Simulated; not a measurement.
# Sm4S8Cu4, a composed functional: a self-consistent calculation at fixed positions

Program: an electronic-structure code (development build), plane waves with its own PAW datasets. The cell is a known structure type with other elements put in, at an estimated volume. It was generated, and needn't be a real material.

## Input

Lengths are in Å, energies in eV and positions fractional. Keys for the starting density, mixing and convergence are left out.

```yaml
crystal:
  lattice:
    - [6.611903, 0.0, 0.0]
    - [0.0, 7.294886, 0.0]
    - [-1.047351, 0.0, 6.842887]
  atoms:
    - { symbol: Sm, position: [0.80782, 0.05306, 0.19776] }
    - { symbol: Sm, position: [0.19218, 0.55306, 0.30224] }
    - { symbol: Sm, position: [0.19218, 0.94694, 0.80224] }
    - { symbol: Sm, position: [0.80782, 0.44694, 0.69776] }
    - { symbol: S, position: [0.4113, 0.616, 0.7197] }
    - { symbol: S, position: [0.5887, 0.116, 0.7803] }
    - { symbol: S, position: [0.5887, 0.384, 0.2803] }
    - { symbol: S, position: [0.4113, 0.884, 0.2197] }
    - { symbol: Cu, position: [0.41293, 0.15529, 0.43545] }
    - { symbol: Cu, position: [0.58707, 0.65529, 0.06455] }
    - { symbol: Cu, position: [0.58707, 0.84471, 0.56455] }
    - { symbol: Cu, position: [0.41293, 0.34471, 0.93545] }
    - { symbol: S, position: [0.0856, 0.228, 0.5014] }
    - { symbol: S, position: [0.9144, 0.728, 0.9986] }
    - { symbol: S, position: [0.9144, 0.772, 0.4986] }
    - { symbol: S, position: [0.0856, 0.272, 0.0014] }
kpoints:
  mp_grid: { grid: [3, 3, 3], shift: [0.5, 0.0, 0.5] }
magnetization:
  spin_polarized: false
scf:
  occupations: { method: fermi_dirac }
  lower_state_search: "off"
hamiltonian:
  pseudopotentials: { kind: paw }
  xc: { exchange: { rpbe: 0.6, b88: 0.4 }, correlation: pbesol }
basis:
  ecutwfc: 420
```

## Result

- Free energy: -66913.3474 eV per cell, -4182.0842 eV per atom (its zero depends on the PAW datasets)
- Energy extrapolated to zero smearing: -66911.8472 eV per cell
- Valence electrons: 188
- k-points at the start of the run: 10
- Spin: not polarised

Electrons near each atom are the smooth valence density's integral over a sphere (radii in Å: Sm 1.40, S 1.32, Cu 1.40). The spheres may overlap, only waves up to 11 Å⁻¹ are summed, and the values aren't ionic charges.

| Atom | Electrons |
|---|---|
| Sm 1 | 13.61 |
| Sm 2 | 13.61 |
| Sm 3 | 13.61 |
| Sm 4 | 13.61 |
| S 5 | 5.39 |
| S 6 | 5.39 |
| S 7 | 5.39 |
| S 8 | 5.39 |
| Cu 9 | 18.54 |
| Cu 10 | 18.54 |
| Cu 11 | 18.54 |
| Cu 12 | 18.54 |
| S 13 | 5.40 |
| S 14 | 5.40 |
| S 15 | 5.40 |
| S 16 | 5.40 |

Long-wave Fourier components of the smooth valence density, as its integral over the cell times exp(-iG·r), in electrons:

| h k l | d, Å | Re | Im |
|---|---|---|---|
| 1 0 0 | 6.536 | -41.2 | 0.00 |
| 0 1 1 | 4.991 | -20.1 | 0.00 |
| 0 1 -1 | 4.991 | -20.1 | 0.00 |
| 1 1 0 | 4.868 | -17.3 | 0.00 |
| 1 -1 0 | 4.868 | 17.3 | 0.00 |
| 1 1 -1 | 4.196 | 6.07 | 0.00 |
| 1 -1 -1 | 4.196 | 6.07 | 0.00 |
| 1 1 1 | 3.771 | 50.9 | 0.00 |
| 1 -1 1 | 3.771 | 50.9 | 0.00 |
| 0 2 0 | 3.647 | -3.40 | 0.00 |
| 0 0 2 | 3.421 | 12.5 | 0.00 |
| 2 0 0 | 3.268 | 11.0 | 0.00 |
| 1 0 -2 | 3.239 | -67.2 | 0.00 |
| 0 2 1 | 3.219 | -31.9 | 0.00 |

This state isn't known to be the ground state.
